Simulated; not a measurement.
# SiCaP4Li2, r2SCAN: a self-consistent calculation at fixed positions

Program: an electronic-structure code (development build), plane waves with its own PAW datasets. The cell is a known structure type with other elements put in, then strained and with its atoms displaced. It was generated, and needn't be a real material.

## Input

Lengths are in Å, energies in eV and positions fractional. Keys for the starting density, mixing and convergence are left out.

```yaml
crystal:
  lattice:
    - [-2.742181, 2.79287, 3.744341]
    - [2.79539, -2.596956, 3.633297]
    - [2.695777, 2.550553, -3.591893]
  atoms:
    - { symbol: Si, position: [0.004171, 0.999285, 0.012479] }
    - { symbol: Ca, position: [0.50261, 0.480055, 0.983157] }
    - { symbol: P, position: [0.322158, 0.345912, 0.3573] }
    - { symbol: P, position: [0.6887, 0.078771, 0.032254] }
    - { symbol: P, position: [0.949971, 0.94707, 0.612234] }
    - { symbol: P, position: [0.029968, 0.663569, 0.99289] }
    - { symbol: Li, position: [0.727945, 0.229099, 0.465469] }
    - { symbol: Li, position: [0.270102, 0.773913, 0.549008] }
kpoints:
  mp_grid: { grid: [4, 4, 5], shift: [0.5, 0.5, 0.5] }
magnetization:
  spin_polarized: false
scf:
  occupations: { method: gaussian, width: 0.1483 }
  lower_state_search: "off"
hamiltonian:
  pseudopotentials: { kind: paw }
  xc: r2scan
basis:
  ecutwfc: 500
```

## Result

- Free energy: -5897.5549 eV per cell, -737.1944 eV per atom (its zero depends on the PAW datasets)
- Energy extrapolated to zero smearing: -5897.5339 eV per cell
- Valence electrons: 40
- k-points at the start of the run: 40
- Spin: not polarised

Electrons near each atom are the smooth valence density's integral over a sphere (radii in Å: Si 1.40, Ca 1.40, P 1.39, Li 1.40). The spheres may overlap, only waves up to 11 Å⁻¹ are summed, and the values aren't ionic charges.

| Atom | Electrons |
|---|---|
| Si 1 | 6.39 |
| Ca 2 | 8.83 |
| P 3 | 5.15 |
| P 4 | 5.25 |
| P 5 | 5.10 |
| P 6 | 5.12 |
| Li 7 | 4.19 |
| Li 8 | 4.00 |

Long-wave Fourier components of the smooth valence density, as its integral over the cell times exp(-iG·r), in electrons:

| h k l | d, Å | Re | Im |
|---|---|---|---|
| 1 0 0 | 4.440 | -2.09 | 0.57 |
| 0 1 0 | 4.435 | -1.95 | -1.32 |
| 1 0 -1 | 4.370 | -2.85 | 0.90 |
| 0 1 -1 | 4.213 | -1.39 | -0.55 |
| 1 -1 0 | 3.861 | 5.81 | -1.03 |
| 0 0 1 | 3.793 | 6.02 | -0.03 |
| 1 1 -1 | 3.684 | 1.59 | 0.09 |
| 1 -1 -1 | 2.745 | 4.93 | -1.33 |
| 1 1 0 | 2.711 | 9.66 | 5.52 |
| 2 0 -1 | 2.705 | 9.47 | -5.15 |
| 1 -1 1 | 2.668 | 5.92 | -0.67 |
| 0 2 -1 | 2.628 | 8.64 | -3.77 |
| 1 1 -2 | 2.579 | 8.98 | 3.93 |
| 2 -1 -1 | 2.341 | -3.71 | -0.57 |

This state isn't known to be the ground state.
